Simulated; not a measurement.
# B4Pd4Ir4, LDA +U: a self-consistent calculation at fixed positions

Program: an electronic-structure code (development build), plane waves with its own PAW datasets. The cell is strained, with displaced atoms. It was generated, and needn't be a real material.

## Input

Lengths are in Å, energies in eV and positions fractional. Keys for the starting density, mixing and convergence are left out.

```yaml
crystal:
  lattice:
    - [0.000466, 4.424184, 3.349012]
    - [0.001531, -4.414931, 3.336755]
    - [5.119549, -0.005241, -3.341356]
  atoms:
    - { symbol: B, position: [0.67519, 0.306268, 0.990858] }
    - { symbol: B, position: [0.323907, 0.721074, 0.025729] }
    - { symbol: B, position: [0.479484, 0.570915, 0.53036] }
    - { symbol: B, position: [0.053403, 0.925454, 0.46044] }
    - { symbol: Pd, position: [0.877833, 0.538018, 0.726535] }
    - { symbol: Pd, position: [0.839241, 0.162688, 0.27341] }
    - { symbol: Pd, position: [0.837825, 0.019961, 0.725257] }
    - { symbol: Pd, position: [0.316921, 0.12376, 0.250399] }
    - { symbol: Ir, position: [0.632977, 0.596353, 0.253799] }
    - { symbol: Ir, position: [0.353973, 0.38981, 0.721032] }
    - { symbol: Ir, position: [0.131818, 0.599319, 0.244787] }
    - { symbol: Ir, position: [0.371094, 0.917118, 0.772337] }
kpoints:
  mp_grid: { grid: [4, 4, 4], shift: [0.0, 0.5, 0.5] }
magnetization:
  spin_polarized: false
scf:
  occupations: { method: fermi_dirac, width: 0.0378 }
  lower_state_search: "off"
hamiltonian:
  pseudopotentials: { kind: paw }
  xc: lda
  hubbard: { projectors: atomic, sites: [{ species: Pd, l: d, u_eff: 1.08 }] }
basis:
  ecutwfc: 420
```

## Result

- Free energy: -74632.0312 eV per cell, -6219.3359 eV per atom (its zero depends on the PAW datasets)
- Energy extrapolated to zero smearing: -74632.0171 eV per cell
- Valence electrons: 152
- k-points at the start of the run: 32
- Spin: not polarised

Electrons near each atom are the smooth valence density's integral over a sphere (radii in Å: B 1.15, Pd 1.40, Ir 1.40). The spheres may overlap, only waves up to 11 Å⁻¹ are summed, and the values aren't ionic charges.

| Atom | Electrons |
|---|---|
| B 1 | 3.44 |
| B 2 | 3.08 |
| B 3 | 3.40 |
| B 4 | 3.15 |
| Pd 5 | 17.45 |
| Pd 6 | 17.50 |
| Pd 7 | 17.42 |
| Pd 8 | 17.50 |
| Ir 9 | 16.42 |
| Ir 10 | 16.34 |
| Ir 11 | 16.31 |
| Ir 12 | 16.35 |

Eigenvalues of the Hubbard occupation matrices (for one spin):

- Pd 5 4d: 0.92 0.95 0.96 0.97 0.98
- Pd 6 4d: 0.93 0.95 0.96 0.97 0.98
- Pd 7 4d: 0.92 0.95 0.96 0.97 0.98
- Pd 8 4d: 0.92 0.95 0.96 0.97 0.98

Long-wave Fourier components of the smooth valence density, as its integral over the cell times exp(-iG·r), in electrons:

| h k l | d, Å | Re | Im |
|---|---|---|---|
| 0 0 1 | 5.120 | -7.28 | -0.90 |
| 1 0 0 | 4.735 | 0.94 | 0.74 |
| 1 0 -1 | 4.734 | -0.80 | -2.75 |
| 0 1 0 | 4.726 | -3.11 | -5.90 |
| 0 1 -1 | 4.723 | 7.86 | -2.05 |
| 1 -1 0 | 4.420 | -2.89 | -1.45 |
| 1 -1 -1 | 3.346 | -6.27 | -2.52 |
| 1 -1 1 | 3.345 | -8.81 | -2.65 |
| 1 1 -1 | 3.343 | 6.60 | 3.70 |
| 1 0 1 | 2.877 | -7.55 | -3.61 |
| 1 0 -2 | 2.876 | -4.65 | -0.48 |
| 0 1 1 | 2.875 | -5.27 | 4.49 |
| 0 1 -2 | 2.873 | -0.30 | -0.53 |
| 1 1 0 | 2.800 | 0.37 | -1.12 |

This state isn't known to be the ground state.
